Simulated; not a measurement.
# Bi2Cd2Ba, PBE: a self-consistent calculation at fixed positions

Program: an electronic-structure code (development build), plane waves with its own PAW datasets. The cell is a known structure type with other elements put in, at an estimated volume. It was generated, and needn't be a real material.

## Input

Lengths are in Å, energies in eV and positions fractional. Keys for the starting density, mixing and convergence are left out.

```yaml
crystal:
  lattice:
    - [0.0, 5.092849, 0.0]
    - [5.092849, 0.0, 0.0]
    - [2.546425, 2.546425, -6.227255]
  atoms:
    - { symbol: Bi, position: [0.38734, 0.38734, 0.22532] }
    - { symbol: Bi, position: [0.61266, 0.61266, 0.77468] }
    - { symbol: Cd, position: [0.75, 0.25, 0.5] }
    - { symbol: Cd, position: [0.25, 0.75, 0.5] }
    - { symbol: Ba, position: [0.0, 0.0, 0.0] }
kpoints:
  mp_grid: { grid: [4, 4, 3], shift: [0.5, 0.5, 0.0] }
magnetization:
  spin_polarized: false
scf:
  occupations: { method: gaussian, width: 0.0214 }
  lower_state_search: "off"
hamiltonian:
  pseudopotentials: { kind: paw }
  xc: pbe
basis:
  ecutwfc: 420
```

## Result

- Free energy: -47252.9325 eV per cell, -9450.5865 eV per atom (its zero depends on the PAW datasets)
- Energy extrapolated to zero smearing: -47252.9325 eV per cell
- Valence electrons: 80
- k-points at the start of the run: 16
- Spin: not polarised

Electrons near each atom are the smooth valence density's integral over a sphere (radii in Å: Bi 1.40, Cd 1.40, Ba 1.40). The spheres may overlap, only waves up to 11 Å⁻¹ are summed, and the values aren't ionic charges.

| Atom | Electrons |
|---|---|
| Bi 1 | 12.95 |
| Bi 2 | 12.95 |
| Cd 3 | 18.69 |
| Cd 4 | 18.69 |
| Ba 5 | 7.33 |

Long-wave Fourier components of the smooth valence density, as its integral over the cell times exp(-iG·r), in electrons:

| h k l | d, Å | Re | Im |
|---|---|---|---|
| 0 0 1 | 6.227 | -24.7 | 0.00 |
| 0 1 0 | 4.714 | -11.1 | 0.00 |
| 0 1 1 | 4.714 | -11.1 | 0.00 |
| 1 0 0 | 4.714 | -11.1 | 0.00 |
| 1 0 1 | 4.714 | -11.1 | 0.00 |
| 1 1 1 | 3.601 | -6.64 | 0.00 |
| 1 -1 0 | 3.601 | -6.71 | 0.00 |
| 0 1 2 | 3.218 | 12.8 | 0.00 |
| 0 1 -1 | 3.218 | 12.7 | 0.00 |
| 1 0 2 | 3.218 | 12.8 | 0.00 |
| 1 0 -1 | 3.218 | 12.7 | 0.00 |
| 1 1 2 | 3.117 | 33.7 | 0.00 |
| 1 1 0 | 3.117 | 33.7 | 0.00 |
| 1 -1 1 | 3.117 | 33.7 | 0.00 |

This state isn't known to be the ground state.
